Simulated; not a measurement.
# Bi4Pt6S4Se, PBE: a self-consistent calculation at fixed positions

Program: an electronic-structure code (development build), plane waves with its own PAW datasets. The cell is a crystal's, with a point defect. It was generated, and needn't be a real material.

## Input

Lengths are in Å, energies in eV and positions fractional. Keys for the starting density, mixing and convergence are left out.

```yaml
crystal:
  lattice:
    - [-4.320998, 4.248129, 4.380379]
    - [4.223781, -4.18557, 4.220603]
    - [4.389113, 4.253684, -4.31782]
  atoms:
    - { symbol: Bi, position: [0.522722, 0.013989, 0.512858] }
    - { symbol: Bi, position: [0.034021, 0.987927, 0.978449] }
    - { symbol: Bi, position: [0.033923, 0.50335, 0.514341] }
    - { symbol: Bi, position: [0.471711, 0.531306, 0.982014] }
    - { symbol: Pt, position: [0.245797, 0.536252, 0.272194] }
    - { symbol: Pt, position: [0.744109, 0.97285, 0.228622] }
    - { symbol: Pt, position: [0.288591, 0.267845, 0.513366] }
    - { symbol: Pt, position: [0.23379, 0.744608, 0.971828] }
    - { symbol: Pt, position: [0.523933, 0.284636, 0.228439] }
    - { symbol: Pt, position: [0.947317, 0.208533, 0.716688] }
    - { symbol: S, position: [0.946733, 0.512186, 0.010236] }
    - { symbol: S, position: [0.984258, 0.973416, 0.51692] }
    - { symbol: S, position: [0.546201, 0.531179, 0.524824] }
    - { symbol: S, position: [0.48827, 0.97162, 0.926137] }
    - { symbol: Se, position: [0.290308, 0.070821, 0.798572] }
kpoints:
  mp_grid: { grid: [3, 3, 3], shift: [0.5, 0.5, 0.0] }
magnetization:
  spin_polarized: false
scf:
  occupations: { method: fermi_dirac }
  lower_state_search: "off"
hamiltonian:
  pseudopotentials: { kind: paw }
  xc: pbe
basis:
  ecutwfc: 420
```

## Result

- Free energy: -133798.1975 eV per cell, -8919.8798 eV per atom (its zero depends on the PAW datasets)
- Energy extrapolated to zero smearing: -133798.0870 eV per cell
- Valence electrons: 208
- k-points at the start of the run: 14
- Spin: not polarised

Electrons near each atom are the smooth valence density's integral over a sphere (radii in Å: Bi 1.40, Pt 1.40, S 1.32, Se 1.40). The spheres may overlap, only waves up to 11 Å⁻¹ are summed, and the values aren't ionic charges.

| Atom | Electrons |
|---|---|
| Bi 1 | 12.80 |
| Bi 2 | 12.80 |
| Bi 3 | 12.76 |
| Bi 4 | 12.86 |
| Pt 5 | 17.07 |
| Pt 6 | 17.13 |
| Pt 7 | 17.10 |
| Pt 8 | 17.23 |
| Pt 9 | 17.06 |
| Pt 10 | 17.37 |
| S 11 | 5.39 |
| S 12 | 6.11 |
| S 13 | 5.66 |
| S 14 | 6.04 |
| Se 15 | 15.90 |

Long-wave Fourier components of the smooth valence density, as its integral over the cell times exp(-iG·r), in electrons:

| h k l | d, Å | Re | Im |
|---|---|---|---|
| 1 0 -1 | 6.155 | -16.2 | -29.8 |
| 0 0 1 | 6.099 | 2.34 | -5.45 |
| 1 0 0 | 6.091 | -6.89 | -39.9 |
| 0 1 0 | 6.016 | 11.4 | -24.8 |
| 1 -1 0 | 6.001 | 0.00 | 15.5 |
| 0 1 -1 | 6.000 | -1.75 | 12.2 |
| 1 -1 -1 | 4.305 | -11.5 | -11.1 |
| 1 1 -1 | 4.299 | -10.9 | -5.96 |
| 1 -1 1 | 4.250 | 11.8 | -8.99 |
| 1 0 -2 | 3.544 | -16.3 | -16.9 |
| 2 0 -1 | 3.539 | 12.2 | -14.3 |
| 2 -1 -1 | 3.523 | -7.96 | 23.9 |
| 1 1 -2 | 3.523 | -8.77 | -14.0 |
| 0 1 1 | 3.508 | 13.9 | 43.4 |

This state isn't known to be the ground state.
